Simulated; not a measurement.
# Sb2La4, a composed functional: a self-consistent calculation at fixed positions

Program: an electronic-structure code (development build), plane waves with its own PAW datasets. The cell is a slab in vacuum. It was generated, and needn't be a real material.

## Input

Lengths are in Å, energies in eV and positions fractional. Keys for the starting density, mixing and convergence are left out.

```yaml
crystal:
  lattice:
    - [9.751199, 0.0, 0.0]
    - [2.460445, 6.31206, 0.0]
    - [0.0, 0.0, 18.69692888]
  atoms:
    - { symbol: Sb, position: [0.723687, 0.496204, 0.54537988] }
    - { symbol: Sb, position: [0.269207, 0.213708, 0.54152212] }
    - { symbol: La, position: [0.026308, 0.576594, 0.45835201] }
    - { symbol: La, position: [0.001541, 0.114992, 0.45462012] }
    - { symbol: La, position: [0.365132, 0.676317, 0.53760794] }
    - { symbol: La, position: [0.629967, 0.053358, 0.54525836] }
kpoints:
  mp_grid: { grid: [2, 3, 1], shift: [0.5, 0.5, 0.0] }
magnetization:
  spin_polarized: false
scf:
  occupations: { method: fermi_dirac, width: 0.0274 }
  lower_state_search: "off"
hamiltonian:
  pseudopotentials: { kind: paw }
  xc: { exchange: slater, correlation: pbe }
efield:
  axis: 3
  dipole_correction: true
basis:
  ecutwfc: 420
```

## Result

- Free energy: -36595.3335 eV per cell, -6099.2223 eV per atom (its zero depends on the PAW datasets)
- Energy extrapolated to zero smearing: -36595.3135 eV per cell
- Valence electrons: 74
- k-points at the start of the run: 3
- Spin: not polarised

Electrons near each atom are the smooth valence density's integral over a sphere (radii in Å: Sb 1.40, La 1.40). The spheres may overlap, only waves up to 11 Å⁻¹ are summed, and the values aren't ionic charges.

| Atom | Electrons |
|---|---|
| Sb 1 | 13.05 |
| Sb 2 | 13.11 |
| La 3 | 8.22 |
| La 4 | 8.20 |
| La 5 | 8.10 |
| La 6 | 8.08 |

Long-wave Fourier components of the smooth valence density, as its integral over the cell times exp(-iG·r), in electrons:

| h k l | d, Å | Re | Im |
|---|---|---|---|
| 0 0 1 | 18.697 | -69.6 | 7.74 |
| 0 0 2 | 9.348 | 57.8 | -14.2 |
| 1 0 0 | 9.085 | 2.25 | -1.96 |
| 1 0 1 | 8.172 | -3.01 | -7.05 |
| 1 0 -1 | 8.172 | -1.07 | 11.1 |
| 1 0 2 | 6.515 | 3.17 | 14.1 |
| 1 0 -2 | 6.515 | -0.17 | -18.4 |
| 1 1 0 | 6.383 | -6.50 | -9.64 |
| 0 1 0 | 6.312 | -7.34 | -10.2 |
| 0 0 3 | 6.232 | -41.6 | 18.6 |
| 1 1 1 | 6.040 | 8.39 | 7.30 |
| 1 1 -1 | 6.040 | 3.98 | 10.9 |
| 0 1 1 | 5.980 | 8.96 | 8.06 |
| 0 1 -1 | 5.980 | 5.02 | 11.1 |

This state isn't known to be the ground state.
